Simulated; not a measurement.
# F6CaPb, a composed functional: a self-consistent calculation at fixed positions

Program: an electronic-structure code (development build), plane waves with its own PAW datasets. The cell is strained, with displaced atoms. It was generated, and needn't be a real material.

## Input

Lengths are in Å, energies in eV and positions fractional. Keys for the starting density, mixing and convergence are left out.

```yaml
crystal:
  lattice:
    - [-0.069193, 4.117304, 4.227407]
    - [4.326015, -0.022884, 4.181098]
    - [4.398172, 4.143151, -0.095041]
  atoms:
    - { symbol: F, position: [0.72462, 0.256925, 0.271491] }
    - { symbol: F, position: [0.240248, 0.756293, 0.255445] }
    - { symbol: F, position: [0.256775, 0.740774, 0.758939] }
    - { symbol: F, position: [0.74267, 0.232019, 0.767509] }
    - { symbol: F, position: [0.245581, 0.25693, 0.761364] }
    - { symbol: F, position: [0.730188, 0.764381, 0.242159] }
    - { symbol: Ca, position: [0.512034, 0.492545, 0.469613] }
    - { symbol: Pb, position: [0.997111, 0.021108, 0.989082] }
kpoints:
  mp_grid: { grid: [2, 2, 2], shift: [0, 0, 0] }
magnetization:
  spin_polarized: false
scf:
  occupations: { method: fermi_dirac }
hamiltonian:
  pseudopotentials: { kind: paw }
  xc:
    exchange: hjs_pbesol
    correlation: pbesol
    exx: { coeff: 0.17, omega: 0.196 }
basis:
  ecutwfc: 420
```

## Result

The hybrid ran on the mesh above. Its free energy and density were then corrected to a 4×4×4 mesh, by adding the change that a PBEsol run showed between the two meshes.

- Free energy: -18397.6670 eV per cell, -2299.7084 eV per atom (its zero depends on the PAW datasets)
- Valence electrons: 66
- k-points at the start of the run: 8
- Spin: not polarised

Electrons near each atom are the smooth valence density's integral over a sphere (radii in Å: F 0.96, Ca 1.40, Pb 1.40). The spheres may overlap, only waves up to 11 Å⁻¹ are summed, and the values aren't ionic charges.

| Atom | Electrons |
|---|---|
| F 1 | 6.74 |
| F 2 | 6.72 |
| F 3 | 6.66 |
| F 4 | 6.74 |
| F 5 | 6.72 |
| F 6 | 6.70 |
| Ca 7 | 9.10 |
| Pb 8 | 11.96 |

Long-wave Fourier components of the smooth valence density, as its integral over the cell times exp(-iG·r), in electrons:

| h k l | d, Å | Re | Im |
|---|---|---|---|
| 0 0 1 | 4.991 | 3.64 | -0.76 |
| 1 0 0 | 4.949 | 0.90 | 0.63 |
| 0 1 0 | 4.884 | 3.29 | -1.59 |
| 1 1 1 | 4.848 | 1.43 | -1.63 |
| 0 1 1 | 4.395 | 29.2 | 0.76 |
| 1 1 0 | 4.250 | 28.9 | 0.57 |
| 1 0 1 | 4.141 | 28.7 | 2.18 |
| 1 0 -1 | 3.106 | 2.08 | -3.24 |
| 1 1 2 | 3.015 | 1.65 | 4.01 |
| 1 -1 0 | 3.014 | 1.91 | 1.22 |
| 1 2 1 | 3.006 | 1.70 | 1.48 |
| 0 1 -1 | 2.983 | 1.91 | -1.74 |
| 2 1 1 | 2.949 | 1.97 | -1.00 |
| 0 1 2 | 2.655 | 4.19 | -2.41 |

This state isn't known to be the ground state.
